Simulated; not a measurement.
# Pu2S2, PBE: a self-consistent calculation at fixed positions

Program: an electronic-structure code (development build), plane waves with its own PAW datasets. The cell matches entry 1538743 of the Crystallography Open Database, at 1.006 times its volume per atom.

## Input

Lengths are in Å, energies in eV and positions fractional. Keys for the starting density, mixing and convergence are left out.

```yaml
crystal:
  lattice:
    - [0.0, 5.54717953, 5.54717953]
    - [2.77358977, 0.0, 2.77358977]
    - [2.77358977, 2.77358977, 0.0]
  atoms:
    - { symbol: Pu, position: [0.0, 0.0, 0.0], spin: 5.0 }
    - { symbol: Pu, position: [0.5, 0.0, 0.0], spin: 5.0 }
    - { symbol: S, position: [0.25, 0.5, 0.5] }
    - { symbol: S, position: [0.75, 0.5, 0.5] }
kpoints:
  mp_grid: { grid: [3, 6, 6], shift: [0.5, 0.0, 0.0] }
magnetization:
  spin_polarized: true
scf:
  occupations: { method: fermi_dirac }
hamiltonian:
  pseudopotentials: { kind: paw }
  xc: pbe
basis:
  ecutwfc: 420
```

## Result

- Free energy: -31955.1039 eV per cell, -7988.7760 eV per atom (its zero depends on the PAW datasets)
- Energy extrapolated to zero smearing: -31954.9175 eV per cell
- Valence electrons: 44
- k-points at the start of the run: 16
- Spin: collinear
- Total spin moment of the cell: about 11.1 μB

Electrons near each atom are the smooth valence density's integral over a sphere (radii in Å: Pu 1.40, S 1.32). The spheres may overlap, only waves up to 11 Å⁻¹ are summed, and the values aren't ionic charges. The spin moments are the program's own, from other spheres that don't overlap.

| Atom | Electrons | Spin moment, μB |
|---|---|---|
| Pu 1 | 13.39 | 4.88 |
| Pu 2 | 13.39 | 4.88 |
| S 3 | 5.58 | -0.06 |
| S 4 | 5.58 | -0.06 |

Long-wave Fourier components of the smooth valence density, as the integral over the cell of the density times exp(-iG·r), in electrons:

| h k l | d, Å | Re | Im |
|---|---|---|---|
| 0 0 1 | 3.203 | 10.4 | 0.00 |
| 0 1 0 | 3.203 | 10.4 | 0.00 |
| 2 1 1 | 3.203 | 10.4 | 0.00 |
| 2 0 0 | 3.203 | 10.4 | 0.00 |
| 0 1 1 | 2.774 | 18.0 | 0.00 |
| 2 0 1 | 2.774 | 18.0 | 0.00 |
| 2 1 0 | 2.774 | 18.0 | 0.00 |
| 2 1 2 | 1.961 | 8.16 | 0.00 |
| 0 1 -1 | 1.961 | 8.16 | 0.00 |
| 2 2 1 | 1.961 | 8.16 | 0.00 |
| 2 0 -1 | 1.961 | 8.16 | 0.00 |
| 2 -1 0 | 1.961 | 8.16 | 0.00 |
| 4 1 1 | 1.961 | 8.16 | 0.00 |
| 2 0 2 | 1.673 | 3.61 | 0.00 |

This state isn't known to be the ground state. An open f shell has many self-consistent states, and a run often ends in a higher one.
